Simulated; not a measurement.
# SnLi8O6, LDA: a self-consistent calculation at fixed positions

Program: an electronic-structure code (development build), plane waves with its own PAW datasets. The cell matches entry 1528146 of the Crystallography Open Database, at 0.983 times its volume per atom.

## Input

Lengths are in Å, energies in eV and positions fractional. Keys for the starting density, mixing and convergence are left out.

```yaml
crystal:
  lattice:
    - [2.71654343, 1.56839615, 5.06020847]
    - [-2.71654343, 1.56839615, 5.06020847]
    - [0.0, -3.13679231, 5.06020847]
  atoms:
    - { symbol: Sn, position: [0.0, 0.0, 0.0] }
    - { symbol: Li, position: [0.44, 0.11, 0.78] }
    - { symbol: Li, position: [0.78, 0.44, 0.11] }
    - { symbol: Li, position: [0.11, 0.78, 0.44] }
    - { symbol: Li, position: [0.56, 0.89, 0.22] }
    - { symbol: Li, position: [0.22, 0.56, 0.89] }
    - { symbol: Li, position: [0.89, 0.22, 0.56] }
    - { symbol: Li, position: [0.33, 0.33, 0.33] }
    - { symbol: Li, position: [0.67, 0.67, 0.67] }
    - { symbol: O, position: [0.393, 0.773, 0.083] }
    - { symbol: O, position: [0.083, 0.393, 0.773] }
    - { symbol: O, position: [0.773, 0.083, 0.393] }
    - { symbol: O, position: [0.607, 0.227, 0.917] }
    - { symbol: O, position: [0.917, 0.607, 0.227] }
    - { symbol: O, position: [0.227, 0.917, 0.607] }
kpoints:
  mp_grid: { grid: [4, 4, 4], shift: [0.5, 0.5, 0.5] }
magnetization:
  spin_polarized: false
scf:
  occupations: { method: fermi_dirac }
  lower_state_search: "off"
hamiltonian:
  pseudopotentials: { kind: paw }
  xc: lda
basis:
  ecutwfc: 420
```

## Result

- Free energy: -10837.4699 eV per cell, -722.4980 eV per atom (its zero depends on the PAW datasets)
- Energy extrapolated to zero smearing: -10837.4699 eV per cell
- Valence electrons: 74
- k-points at the start of the run: 12
- Spin: not polarised

Electrons near each atom are the smooth valence density's integral over a sphere (radii in Å: Sn 1.40, Li 1.40, O 0.95). The spheres may overlap, only waves up to 11 Å⁻¹ are summed, and the values aren't ionic charges.

| Atom | Electrons |
|---|---|
| Sn 1 | 12.85 |
| Li 2 | 4.46 |
| Li 3 | 4.46 |
| Li 4 | 4.46 |
| Li 5 | 4.46 |
| Li 6 | 4.46 |
| Li 7 | 4.46 |
| Li 8 | 3.05 |
| Li 9 | 3.05 |
| O 10 | 5.71 |
| O 11 | 5.71 |
| O 12 | 5.71 |
| O 13 | 5.71 |
| O 14 | 5.71 |
| O 15 | 5.71 |

Long-wave Fourier components of the smooth valence density, as its integral over the cell times exp(-iG·r), in electrons:

| h k l | d, Å | Re | Im |
|---|---|---|---|
| 1 1 1 | 5.060 | 9.04 | 0.00 |
| 1 0 0 | 4.494 | 10.9 | 0.00 |
| 0 1 0 | 4.494 | 10.9 | 0.00 |
| 0 0 1 | 4.494 | 10.9 | 0.00 |
| 0 1 1 | 3.999 | 8.92 | 0.00 |
| 1 0 1 | 3.999 | 8.92 | 0.00 |
| 1 1 0 | 3.999 | 8.92 | 0.00 |
| 2 1 1 | 2.954 | 5.02 | 0.00 |
| 1 1 2 | 2.954 | 5.02 | 0.00 |
| 1 2 1 | 2.954 | 5.02 | 0.00 |
| 1 -1 0 | 2.716 | -6.86 | 0.00 |
| 0 1 -1 | 2.716 | -6.86 | 0.00 |
| 1 0 -1 | 2.716 | -6.86 | 0.00 |
| 2 1 2 | 2.551 | 2.99 | 0.00 |

This state isn't known to be the ground state.
